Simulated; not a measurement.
# YBaFe2O5, r2SCAN: a self-consistent calculation at fixed positions

Program: an electronic-structure code (development build), plane waves with its own PAW datasets. The cell is disordered. It was generated, and needn't be a real material.

## Input

Lengths are in Å, energies in eV and positions fractional. Keys for the starting density, mixing and convergence are left out.

```yaml
crystal:
  lattice:
    - [4.847308, 0.55504, -1.278913]
    - [-0.6012, 5.13187, 1.304105]
    - [0.075893, 0.052952, 4.981689]
  atoms:
    - { symbol: "Y", position: [0.275636, 0.973785, 0.661914] }
    - { symbol: Ba, position: [0.706449, 0.321511, 0.327404] }
    - { symbol: Fe, position: [0.254505, 0.528553, 0.468066] }
    - { symbol: Fe, position: [0.941812, 0.126642, 0.948893] }
    - { symbol: O, position: [0.334859, 0.517165, 0.891537] }
    - { symbol: O, position: [0.614013, 0.420766, 0.778017] }
    - { symbol: O, position: [0.679395, 0.817179, 0.047375] }
    - { symbol: O, position: [0.938924, 0.745772, 0.920172] }
    - { symbol: O, position: [0.095232, 0.46162, 0.070414] }
kpoints:
  mp_grid: { grid: [4, 4, 4], shift: [0.5, 0.0, 0.5] }
magnetization:
  spin_polarized: false
scf:
  occupations: { method: fermi_dirac }
  lower_state_search: "off"
hamiltonian:
  pseudopotentials: { kind: paw }
  xc: r2scan
basis:
  ecutwfc: 500
```

## Result

- Free energy: -21624.5260 eV per cell, -2402.7251 eV per atom (its zero depends on the PAW datasets)
- Energy extrapolated to zero smearing: -21624.3911 eV per cell
- Valence electrons: 83
- k-points at the start of the run: 32
- Spin: not polarised

Electrons near each atom are the smooth valence density's integral over a sphere (radii in Å: Y 1.40, Ba 1.40, Fe 1.40, O 0.95). The spheres may overlap, only waves up to 11 Å⁻¹ are summed, and the values aren't ionic charges.

| Atom | Electrons |
|---|---|
| Y 1 | 8.90 |
| Ba 2 | 7.56 |
| Fe 3 | 15.78 |
| Fe 4 | 15.73 |
| O 5 | 5.59 |
| O 6 | 5.59 |
| O 7 | 5.53 |
| O 8 | 5.54 |
| O 9 | 5.64 |

Long-wave Fourier components of the smooth valence density, as the integral over the cell of the density times exp(-iG·r), in electrons:

| h k l | d, Å | Re | Im |
|---|---|---|---|
| 0 1 0 | 5.155 | -12.3 | -5.20 |
| 1 0 0 | 4.899 | 9.83 | -7.76 |
| 0 0 1 | 4.692 | 12.1 | 10.0 |
| 0 1 1 | 3.992 | 10.5 | 5.23 |
| 1 0 -1 | 3.859 | 11.4 | 18.9 |
| 1 -1 0 | 3.559 | 3.16 | 17.4 |
| 1 1 0 | 3.543 | 14.8 | 8.46 |
| 1 -1 -1 | 3.448 | 4.66 | 1.13 |
| 0 1 -1 | 3.111 | 11.0 | -7.36 |
| 1 0 1 | 3.057 | 16.7 | 17.0 |
| 1 1 1 | 2.831 | 4.52 | 2.62 |
| 1 1 -1 | 2.824 | -5.25 | -13.1 |
| 0 2 0 | 2.578 | 14.7 | -3.64 |
| 0 2 1 | 2.537 | -8.25 | 0.81 |

This state isn't known to be the ground state. Spin polarisation was switched off, and a magnetic state may lie much lower.
